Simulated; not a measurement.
# ZrGaNi2, r2SCAN: a self-consistent calculation at fixed positions

Program: an electronic-structure code (development build), plane waves with its own PAW datasets. The cell is disordered. It was generated, and needn't be a real material.

## Input

Lengths are in Å, energies in eV and positions fractional. Keys for the starting density, mixing and convergence are left out.

```yaml
crystal:
  lattice:
    - [3.772581, -0.751191, 1.008835]
    - [0.36392, 4.100086, 0.7591]
    - [-0.026068, -0.308803, 3.808531]
  atoms:
    - { symbol: Zr, position: [0.159531, 0.21736, 0.515587] }
    - { symbol: Ga, position: [0.767693, 0.435032, 0.110947] }
    - { symbol: Ni, position: [0.32348, 0.620053, 0.914907] }
    - { symbol: Ni, position: [0.680775, 0.873882, 0.402669] }
kpoints:
  mp_grid: { grid: [5, 4, 5], shift: [0.0, 0.0, 0.5] }
magnetization:
  spin_polarized: false
scf:
  occupations: { method: gaussian, width: 0.0271 }
  lower_state_search: "off"
hamiltonian:
  pseudopotentials: { kind: paw }
  xc: r2scan
basis:
  ecutwfc: 500
```

## Result

- Free energy: -19675.3664 eV per cell, -4918.8416 eV per atom (its zero depends on the PAW datasets)
- Energy extrapolated to zero smearing: -19675.3660 eV per cell
- Valence electrons: 61
- k-points at the start of the run: 51
- Spin: not polarised

Electrons near each atom are the smooth valence density's integral over a sphere (radii in Å: Zr 1.40, Ga 1.40, Ni 1.38). The spheres may overlap, only waves up to 11 Å⁻¹ are summed, and the values aren't ionic charges.

| Atom | Electrons |
|---|---|
| Zr 1 | 10.27 |
| Ga 2 | 12.86 |
| Ni 3 | 18.09 |
| Ni 4 | 17.98 |

Long-wave Fourier components of the smooth valence density, as the integral over the cell of the density times exp(-iG·r), in electrons:

| h k l | d, Å | Re | Im |
|---|---|---|---|
| 0 1 0 | 4.149 | -8.51 | 9.49 |
| 1 0 0 | 3.824 | -7.92 | 4.00 |
| 0 0 1 | 3.661 | 1.12 | -6.76 |
| 1 0 1 | 3.093 | 17.0 | -8.96 |
| 1 -1 0 | 2.941 | 1.69 | 19.9 |
| 0 1 1 | 2.925 | -24.7 | -2.13 |
| 1 1 0 | 2.698 | -1.28 | -2.77 |
| 0 1 -1 | 2.595 | -21.2 | 7.03 |
| 1 1 1 | 2.518 | 20.1 | 8.25 |
| 1 -1 1 | 2.443 | -17.6 | -7.46 |
| 1 0 -1 | 2.348 | -18.9 | -8.27 |
| 1 -1 -1 | 2.168 | -8.51 | -4.38 |
| 0 2 0 | 2.074 | 2.38 | 3.84 |
| 1 1 -1 | 1.938 | 23.4 | -11.4 |

This state isn't known to be the ground state. Spin polarisation was switched off, and a magnetic state may lie much lower.
